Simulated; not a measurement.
# Cu2Al2O4, PBE +U: a self-consistent calculation at fixed positions

Program: an electronic-structure code (development build), plane waves with its own PAW datasets. The cell matches entry 9008313 of the Crystallography Open Database, at 0.974 times its volume per atom.

## Input

Lengths are in Å, energies in eV and positions fractional. Keys for the starting density, mixing and convergence are left out.

```yaml
crystal:
  lattice:
    - [2.83342782, 0.0, 0.0]
    - [-1.41671391, 2.45381988, 0.0]
    - [0.0, 0.0, 11.19590637]
  atoms:
    - { symbol: Cu, position: [0.33333, 0.66667, 0.25] }
    - { symbol: Cu, position: [0.66666, 0.33333, 0.75] }
    - { symbol: Al, position: [0.0, 0.0, 0.0] }
    - { symbol: Al, position: [0.0, 0.0, 0.5] }
    - { symbol: O, position: [0.33333, 0.66667, 0.0859] }
    - { symbol: O, position: [0.66666, 0.33333, 0.5859] }
    - { symbol: O, position: [0.33333, 0.66667, 0.4141] }
    - { symbol: O, position: [0.66667, 0.33334, 0.9141] }
kpoints:
  mp_grid: { grid: [7, 7, 2], shift: [0.0, 0.0, 0.0] }
magnetization:
  spin_polarized: false
scf:
  occupations: { method: fermi_dirac }
hamiltonian:
  pseudopotentials: { kind: paw }
  xc: pbe
  hubbard:
    projectors: all-electron-ortho-atomic
    sites: [{ species: Cu, l: d, u_eff: 5.98 }]
basis:
  ecutwfc: 420
```

## Result

- Free energy: -16599.9680 eV per cell, -2074.9960 eV per atom (its zero depends on the PAW datasets)
- Energy extrapolated to zero smearing: -16599.9680 eV per cell
- Valence electrons: 68
- k-points at the start of the run: 16
- Spin: not polarised

Electrons near each atom are the smooth valence density's integral over a sphere (radii in Å: Cu 1.40, Al 1.40, O 0.95). The spheres may overlap, only waves up to 11 Å⁻¹ are summed, and the values aren't ionic charges.

| Atom | Electrons |
|---|---|
| Cu 1 | 19.07 |
| Cu 2 | 19.07 |
| Al 3 | 4.07 |
| Al 4 | 4.07 |
| O 5 | 5.88 |
| O 6 | 5.88 |
| O 7 | 5.88 |
| O 8 | 5.88 |

Eigenvalues of the Hubbard occupation matrices (for one spin):

- Cu 1 3d: 0.90 0.99 0.99 1.00 1.00
- Cu 2 3d: 0.90 0.99 0.99 1.00 1.00

Long-wave Fourier components of the smooth valence density, as its integral over the cell times exp(-iG·r), in electrons:

| h k l | d, Å | Re | Im |
|---|---|---|---|
| 0 0 2 | 5.598 | -20.7 | 0.00 |
| 0 0 4 | 2.799 | 19.5 | 0.00 |
| 0 1 0 | 2.454 | -20.6 | 0.00 |
| 1 0 0 | 2.454 | -20.6 | 0.00 |
| 1 -1 0 | 2.454 | -20.6 | 0.00 |
| 0 1 1 | 2.397 | 29.1 | 0.00 |
| 0 1 -1 | 2.397 | -29.1 | 0.00 |
| 1 0 1 | 2.397 | -29.1 | 0.00 |
| 1 0 -1 | 2.397 | 29.1 | 0.00 |
| 1 -1 1 | 2.397 | 29.1 | 0.00 |
| 1 -1 -1 | 2.397 | -29.1 | 0.00 |
| 0 1 2 | 2.247 | 9.12 | 0.00 |
| 0 1 -2 | 2.247 | 9.12 | 0.00 |
| 1 0 2 | 2.247 | 9.12 | 0.00 |

This state isn't known to be the ground state.
